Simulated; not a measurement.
# Fe2O4H2, PBEsol +U: a self-consistent calculation at fixed positions

Program: an electronic-structure code (development build), plane waves with its own PAW datasets. The cell is strained, with displaced atoms. It was generated, and needn't be a real material.

## Input

Lengths are in Å, energies in eV and positions fractional. Keys for the starting density, mixing and convergence are left out.

```yaml
crystal:
  lattice:
    - [3.140996, -0.103985, 0.025292]
    - [1.782702, -6.296973, 0.215877]
    - [-0.031932, 0.125734, -3.874125]
  atoms:
    - { symbol: Fe, position: [0.678222, 0.643261, 0.73484] }
    - { symbol: Fe, position: [0.301466, 0.370386, 0.250857] }
    - { symbol: O, position: [0.277295, 0.437322, 0.711442] }
    - { symbol: O, position: [0.709008, 0.579913, 0.21452] }
    - { symbol: O, position: [0.062436, 0.855774, 0.713636] }
    - { symbol: O, position: [0.895786, 0.163387, 0.211054] }
    - { symbol: H, position: [0.004526, 0.982342, 0.592806] }
    - { symbol: H, position: [0.016058, 0.008474, 0.103077] }
kpoints:
  mp_grid: { grid: [6, 3, 5], shift: [0.5, 0.0, 0.5] }
magnetization:
  spin_polarized: true
scf:
  occupations: { method: fermi_dirac }
hamiltonian:
  pseudopotentials: { kind: paw }
  xc: pbesol
  hubbard:
    projectors: all-electron-ortho-atomic
    sites:
      - { species: Fe, l: d, u_eff: 2.82 }
      - { species: O, l: p, u_eff: 2.72 }
    v: [{ species: [Fe, O], l: [d, p], v: 0.32, r_cut: 2.169 }]
basis:
  ecutwfc: 420
```

## Result

- Free energy: -11164.6265 eV per cell, -1395.5783 eV per atom (its zero depends on the PAW datasets)
- Energy extrapolated to zero smearing: -11164.6259 eV per cell
- Valence electrons: 58
- k-points at the start of the run: 45
- Spin: collinear
- Total spin moment of the cell: about 0.0 μB

Electrons near each atom are the smooth valence density's integral over a sphere (radii in Å: Fe 1.40, O 0.95, H 0.66). The spheres may overlap, only waves up to 11 Å⁻¹ are summed, and the values aren't ionic charges. The spin moments are the program's own, from other spheres that don't overlap.

| Atom | Electrons | Spin moment, μB |
|---|---|---|
| Fe 1 | 15.81 | 3.87 |
| Fe 2 | 16.00 | -3.73 |
| O 3 | 5.81 | -0.02 |
| O 4 | 5.78 | 0.02 |
| O 5 | 5.91 | 0.06 |
| O 6 | 5.84 | -0.08 |
| H 7 | 1.09 | 0.00 |
| H 8 | 0.89 | -0.01 |

Long-wave Fourier components of the smooth valence density, as its integral over the cell times exp(-iG·r), in electrons:

| h k l | d, Å | Re | Im |
|---|---|---|---|
| 0 1 0 | 6.225 | -20.9 | 1.00 |
| 0 0 1 | 3.868 | -1.32 | -0.09 |
| 0 1 -1 | 3.384 | 22.3 | -2.92 |
| 0 1 1 | 3.195 | -20.1 | -0.76 |
| 0 2 0 | 3.112 | 0.23 | 0.08 |
| 1 1 0 | 3.089 | -3.00 | 0.38 |
| 1 0 0 | 2.994 | -1.50 | 0.36 |
| 1 2 0 | 2.585 | 27.0 | -0.75 |
| 0 2 -1 | 2.505 | -6.63 | -2.17 |
| 1 1 -1 | 2.448 | -6.37 | -2.09 |
| 1 -1 0 | 2.426 | 24.4 | 2.48 |
| 1 1 1 | 2.381 | 7.35 | -1.50 |
| 1 0 1 | 2.371 | -6.73 | 1.50 |
| 1 0 -1 | 2.364 | 7.26 | 2.14 |

This state isn't known to be the ground state.
